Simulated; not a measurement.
# NiO2H2, B3LYP5: a self-consistent calculation at fixed positions

Program: an electronic-structure code (development build), plane waves with its own PAW datasets. The cell is strained, with displaced atoms. It was generated, and needn't be a real material.

## Input

Lengths are in Å, energies in eV and positions fractional. Keys for the starting density, mixing and convergence are left out.

```yaml
crystal:
  lattice:
    - [3.135863, 0.016398, -0.001633]
    - [-1.55373, 2.72669, 0.043558]
    - [-0.002405, 0.072701, 4.61754]
  atoms:
    - { symbol: Ni, position: [0.96986, 0.019186, 0.034091], spin: 2.0 }
    - { symbol: O, position: [0.305622, 0.648828, 0.210735], spin: 0.0 }
    - { symbol: O, position: [0.66726, 0.32621, 0.75821], spin: 0.0 }
    - { symbol: H, position: [0.287003, 0.648549, 0.475818], spin: 0.0 }
    - { symbol: H, position: [0.699351, 0.330286, 0.542728], spin: 0.0 }
kpoints:
  mp_grid: { grid: [4, 4, 2], shift: [0, 0, 0] }
magnetization:
  spin_polarized: true
scf:
  occupations: { method: fermi_dirac }
hamiltonian:
  pseudopotentials: { kind: paw }
  xc: b3lyp5
basis:
  ecutwfc: 420
```

## Result

The hybrid ran on the mesh above. Its free energy and density were then corrected to a 7×7×4 mesh, by adding the change that a BLYP run showed between the two meshes.

- Free energy: -7011.1230 eV per cell, -1402.2246 eV per atom (its zero depends on the PAW datasets)
- Valence electrons: 32
- k-points at the start of the run: 20
- Spin: collinear
- Total spin moment of the cell: about 2.0 μB

Electrons near each atom are the smooth valence density's integral over a sphere (radii in Å: Ni 1.38, O 0.95, H 0.66). The spheres may overlap, only waves up to 11 Å⁻¹ are summed, and the values aren't ionic charges. The spin moments are the program's own, from other spheres that don't overlap.

| Atom | Electrons | Spin moment, μB |
|---|---|---|
| Ni 1 | 17.62 | 1.67 |
| O 2 | 5.76 | 0.10 |
| O 3 | 5.83 | 0.05 |
| H 4 | 0.60 | 0.00 |
| H 5 | 0.99 | 0.00 |

Long-wave Fourier components of the smooth valence density, as its integral over the cell times exp(-iG·r), in electrons:

| h k l | d, Å | Re | Im |
|---|---|---|---|
| 0 0 1 | 4.616 | 15.4 | -3.00 |
| 0 1 0 | 2.734 | 7.85 | -1.96 |
| 1 0 0 | 2.732 | 8.86 | 2.15 |
| 1 -1 0 | 2.708 | 7.02 | 3.86 |
| 0 1 1 | 2.385 | 17.4 | -2.91 |
| 1 0 1 | 2.366 | 4.89 | -1.63 |
| 1 -1 -1 | 2.353 | 3.88 | 6.59 |
| 1 0 -1 | 2.337 | 17.3 | 4.58 |
| 0 1 -1 | 2.321 | 5.24 | 1.29 |
| 1 -1 1 | 2.319 | 17.7 | 1.63 |
| 0 0 2 | 2.308 | 4.33 | -6.31 |
| 0 1 2 | 1.791 | 11.4 | -3.94 |
| 1 0 2 | 1.776 | 10.0 | -2.05 |
| 1 -1 -2 | 1.771 | 8.25 | 6.09 |

This state isn't known to be the ground state.
